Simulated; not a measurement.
# Zr4C2S2, a composed functional: a self-consistent calculation at fixed positions

Program: an electronic-structure code (development build), plane waves with its own PAW datasets. The cell matches entry 9008972 of the Crystallography Open Database, at 0.978 times its volume per atom.

## Input

Lengths are in Å, energies in eV and positions fractional. Keys for the starting density, mixing and convergence are left out.

```yaml
crystal:
  lattice:
    - [1.685642, 2.919616, 0.0]
    - [-1.685642, 2.919616, 0.0]
    - [0.0, 0.0, 12.021865]
  atoms:
    - { symbol: Zr, position: [0.33333, 0.33334, 0.099] }
    - { symbol: Zr, position: [0.66666, 0.66667, 0.599] }
    - { symbol: Zr, position: [0.33333, 0.33334, 0.401] }
    - { symbol: Zr, position: [0.66667, 0.66667, 0.901] }
    - { symbol: C, position: [0.0, 0.0, 0.0] }
    - { symbol: C, position: [0.0, 0.0, 0.5] }
    - { symbol: S, position: [0.66667, 0.66666, 0.25] }
    - { symbol: S, position: [0.33334, 0.33333, 0.75] }
kpoints:
  mp_grid: { grid: [6, 6, 2], shift: [0.0, 0.0, 0.5] }
magnetization:
  spin_polarized: false
scf:
  occupations: { method: fermi_dirac, width: 0.0119 }
  lower_state_search: "off"
hamiltonian:
  pseudopotentials: { kind: paw }
  xc: { exchange: r2scan, correlation: pbesol }
basis:
  ecutwfc: 500
```

## Result

- Free energy: -19143.1511 eV per cell, -2392.8939 eV per atom (its zero depends on the PAW datasets)
- Energy extrapolated to zero smearing: -19143.1494 eV per cell
- Valence electrons: 68
- k-points at the start of the run: 7
- Spin: not polarised

Electrons near each atom are the smooth valence density's integral over a sphere (radii in Å: Zr 1.40, C 1.06, S 1.32). The spheres may overlap, only waves up to 11 Å⁻¹ are summed, and the values aren't ionic charges.

| Atom | Electrons |
|---|---|
| Zr 1 | 10.30 |
| Zr 2 | 10.30 |
| Zr 3 | 10.30 |
| Zr 4 | 10.30 |
| C 5 | 4.02 |
| C 6 | 4.02 |
| S 7 | 5.68 |
| S 8 | 5.68 |

Long-wave Fourier components of the smooth valence density, as its integral over the cell times exp(-iG·r), in electrons:

| h k l | d, Å | Re | Im |
|---|---|---|---|
| 0 0 2 | 6.011 | 10.0 | 0.00 |
| 0 0 4 | 3.006 | -8.30 | 0.00 |
| 0 1 0 | 2.920 | -9.18 | 0.00 |
| 1 0 0 | 2.920 | -9.18 | 0.00 |
| 1 1 0 | 2.920 | -9.18 | 0.00 |
| 0 1 1 | 2.837 | -6.98 | 0.00 |
| 0 1 -1 | 2.837 | 6.98 | 0.00 |
| 1 0 1 | 2.837 | -6.98 | 0.00 |
| 1 0 -1 | 2.837 | 6.98 | 0.00 |
| 1 1 1 | 2.837 | 6.98 | 0.00 |
| 1 1 -1 | 2.837 | -6.98 | 0.00 |
| 0 1 2 | 2.626 | 3.04 | 0.00 |
| 0 1 -2 | 2.626 | 3.04 | 0.00 |
| 1 0 2 | 2.626 | 3.04 | 0.00 |

This state isn't known to be the ground state.
